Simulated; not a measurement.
# Se4CrNb2, a composed functional: a self-consistent calculation at fixed positions

Program: an electronic-structure code (development build), plane waves with its own PAW datasets. The cell is a crystal's, with a point defect. It was generated, and needn't be a real material.

## Input

Lengths are in Å, energies in eV and positions fractional. Keys for the starting density, mixing and convergence are left out.

```yaml
crystal:
  lattice:
    - [-0.006753, 3.511006, 0.005037]
    - [4.012902, -1.755263, 5.540678]
    - [3.053545, -0.013849, -5.532904]
  atoms:
    - { symbol: Se, position: [0.612663, 0.263955, 0.965513] }
    - { symbol: Se, position: [0.344801, 0.735021, 0.028707] }
    - { symbol: Cr, position: [0.988208, 0.996226, 0.997562] }
    - { symbol: Nb, position: [0.913299, 0.801467, 0.549248] }
    - { symbol: Se, position: [0.109215, 0.20062, 0.438021] }
    - { symbol: Nb, position: [0.26472, 0.531081, 0.319093] }
    - { symbol: Se, position: [0.76212, 0.48542, 0.681177] }
kpoints:
  mp_grid: { grid: [5, 3, 3], shift: [0.0, 0.0, 0.5] }
magnetization:
  spin_polarized: false
scf:
  occupations: { method: fermi_dirac }
  lower_state_search: "off"
hamiltonian:
  pseudopotentials: { kind: paw }
  xc: { exchange: r2scan, correlation: pbesol }
total_charge: 1
basis:
  ecutwfc: 500
```

## Result

- Free energy: -34474.9073 eV per cell, -4924.9868 eV per atom (its zero depends on the PAW datasets)
- Energy extrapolated to zero smearing: -34474.8121 eV per cell
- Valence electrons: 103
- k-points at the start of the run: 23
- Spin: not polarised

Electrons near each atom are the smooth valence density's integral over a sphere (radii in Å: Se 1.40, Cr 1.40, Nb 1.40). The spheres may overlap, only waves up to 11 Å⁻¹ are summed, and the values aren't ionic charges.

| Atom | Electrons |
|---|---|
| Se 1 | 15.04 |
| Se 2 | 15.03 |
| Cr 3 | 13.23 |
| Nb 4 | 11.45 |
| Se 5 | 15.06 |
| Nb 6 | 11.39 |
| Se 7 | 14.99 |

Long-wave Fourier components of the smooth valence density, as its integral over the cell times exp(-iG·r), in electrons:

| h k l | d, Å | Re | Im |
|---|---|---|---|
| 0 1 0 | 6.189 | -7.23 | -2.24 |
| 0 0 1 | 5.717 | 6.54 | 1.75 |
| 0 1 -1 | 5.537 | 12.3 | 6.72 |
| 0 1 1 | 3.518 | 11.2 | -0.83 |
| 0 2 -1 | 3.393 | 3.93 | -2.64 |
| 1 -1 0 | 3.380 | 7.07 | -4.07 |
| 1 0 0 | 3.376 | 10.2 | -0.74 |
| 0 1 -2 | 3.157 | 5.41 | -6.11 |
| 0 2 0 | 3.094 | -9.92 | -2.82 |
| 1 0 -1 | 3.074 | 4.72 | 0.69 |
| 1 -1 1 | 3.063 | 5.21 | -3.63 |
| 0 0 2 | 2.858 | 30.1 | 1.67 |
| 1 -1 -1 | 2.776 | -37.4 | 1.44 |
| 0 2 -2 | 2.769 | -38.3 | 5.85 |

This state isn't known to be the ground state.
